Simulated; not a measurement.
# YSn3, revPBE: a self-consistent calculation at fixed positions

Program: an electronic-structure code (development build), plane waves with its own PAW datasets. The cell is a known structure type with other elements put in, at an estimated volume. It was generated, and needn't be a real material.

## Input

Lengths are in Å, energies in eV and positions fractional. Keys for the starting density, mixing and convergence are left out.

```yaml
crystal:
  lattice:
    - [4.665497, 0.0, 0.0]
    - [0.0, 4.665497, 0.0]
    - [0.0, 0.0, 4.665497]
  atoms:
    - { symbol: "Y", position: [0.0, 0.0, 0.0] }
    - { symbol: Sn, position: [0.0, 0.5, 0.5] }
    - { symbol: Sn, position: [0.5, 0.0, 0.5] }
    - { symbol: Sn, position: [0.5, 0.5, 0.0] }
kpoints:
  mp_grid: { grid: [4, 4, 4], shift: [0.5, 0.5, 0.5] }
magnetization:
  spin_polarized: false
scf:
  occupations: { method: fermi_dirac, width: 0.0231 }
  lower_state_search: "off"
hamiltonian:
  pseudopotentials: { kind: paw }
  xc: revpbe
basis:
  ecutwfc: 420
```

## Result

- Free energy: -21946.0059 eV per cell, -5486.5015 eV per atom (its zero depends on the PAW datasets)
- Energy extrapolated to zero smearing: -21946.0024 eV per cell
- Valence electrons: 53
- k-points at the start of the run: 4
- Spin: not polarised

Electrons near each atom are the smooth valence density's integral over a sphere (radii in Å: Y 1.40, Sn 1.40). The spheres may overlap, only waves up to 11 Å⁻¹ are summed, and the values aren't ionic charges.

| Atom | Electrons |
|---|---|
| Y 1 | 8.87 |
| Sn 2 | 12.25 |
| Sn 3 | 12.25 |
| Sn 4 | 12.25 |

Long-wave Fourier components of the smooth valence density, as its integral over the cell times exp(-iG·r), in electrons:

| h k l | d, Å | Re | Im |
|---|---|---|---|
| 0 0 1 | 4.665 | -3.16 | 0.00 |
| 0 1 0 | 4.665 | -3.16 | 0.00 |
| 1 0 0 | 4.665 | -3.16 | 0.00 |
| 0 1 1 | 3.299 | -3.09 | 0.00 |
| 0 1 -1 | 3.299 | -3.09 | 0.00 |
| 1 0 1 | 3.299 | -3.09 | 0.00 |
| 1 0 -1 | 3.299 | -3.09 | 0.00 |
| 1 1 0 | 3.299 | -3.09 | 0.00 |
| 1 -1 0 | 3.299 | -3.09 | 0.00 |
| 1 1 1 | 2.694 | 26.6 | 0.00 |
| 1 1 -1 | 2.694 | 26.6 | 0.00 |
| 1 -1 1 | 2.694 | 26.6 | 0.00 |
| 1 -1 -1 | 2.694 | 26.6 | 0.00 |
| 0 0 2 | 2.333 | 22.6 | 0.00 |

This state isn't known to be the ground state.
